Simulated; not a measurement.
# OsSe4Cu2Zn, r2SCAN: a self-consistent calculation at fixed positions

Program: an electronic-structure code (development build), plane waves with its own PAW datasets. The cell is a known structure type with other elements put in, at an estimated volume. It was generated, and needn't be a real material.

## Input

Lengths are in Å, energies in eV and positions fractional. Keys for the starting density, mixing and convergence are left out.

```yaml
crystal:
  lattice:
    - [0.0, 5.505447, 0.0]
    - [5.505447, 0.0, 0.0]
    - [2.752723, 2.752723, -5.486767]
  atoms:
    - { symbol: Os, position: [0.5, 0.5, 0.0] }
    - { symbol: Se, position: [0.6301, 0.6301, 0.2572] }
    - { symbol: Se, position: [0.3699, 0.8873, 0.7428] }
    - { symbol: Se, position: [0.1127, 0.1127, 0.2572] }
    - { symbol: Se, position: [0.8873, 0.3699, 0.7428] }
    - { symbol: Cu, position: [0.75, 0.25, 0.5] }
    - { symbol: Cu, position: [0.25, 0.75, 0.5] }
    - { symbol: Zn, position: [0.0, 0.0, 0.0] }
kpoints:
  mp_grid: { grid: [4, 4, 4], shift: [0.0, 0.0, 0.0] }
magnetization:
  spin_polarized: false
scf:
  occupations: { method: fermi_dirac }
  lower_state_search: "off"
hamiltonian:
  pseudopotentials: { kind: paw }
  xc: r2scan
basis:
  ecutwfc: 500
```

## Result

- Free energy: -49899.1763 eV per cell, -6237.3970 eV per atom (its zero depends on the PAW datasets)
- Energy extrapolated to zero smearing: -49899.1282 eV per cell
- Valence electrons: 130
- k-points at the start of the run: 13
- Spin: not polarised

Electrons near each atom are the smooth valence density's integral over a sphere (radii in Å: Os 1.40, Se 1.40, Cu 1.40, Zn 1.40). The spheres may overlap, only waves up to 11 Å⁻¹ are summed, and the values aren't ionic charges.

| Atom | Electrons |
|---|---|
| Os 1 | 14.74 |
| Se 2 | 15.28 |
| Se 3 | 15.28 |
| Se 4 | 15.28 |
| Se 5 | 15.28 |
| Cu 6 | 18.76 |
| Cu 7 | 18.76 |
| Zn 8 | 11.62 |

Long-wave Fourier components of the smooth valence density, as its integral over the cell times exp(-iG·r), in electrons:

| h k l | d, Å | Re | Im |
|---|---|---|---|
| 0 0 1 | 5.487 | -13.4 | 0.00 |
| 0 1 0 | 4.921 | -0.40 | 0.00 |
| 0 1 1 | 4.921 | -0.40 | 0.00 |
| 1 0 0 | 4.921 | -0.40 | 0.00 |
| 1 0 1 | 4.921 | -0.40 | 0.00 |
| 1 1 1 | 3.893 | -11.3 | 0.00 |
| 1 -1 0 | 3.893 | -11.3 | 0.00 |
| 1 1 0 | 3.175 | 48.1 | -44.9 |
| 1 1 2 | 3.175 | 48.1 | 44.9 |
| 1 -1 1 | 3.175 | 48.1 | -44.9 |
| 1 -1 -1 | 3.175 | 48.1 | 44.9 |
| 0 1 2 | 3.047 | -2.46 | 0.00 |
| 0 1 -1 | 3.047 | -2.46 | 0.00 |
| 1 0 2 | 3.047 | -2.46 | 0.00 |

This state isn't known to be the ground state.
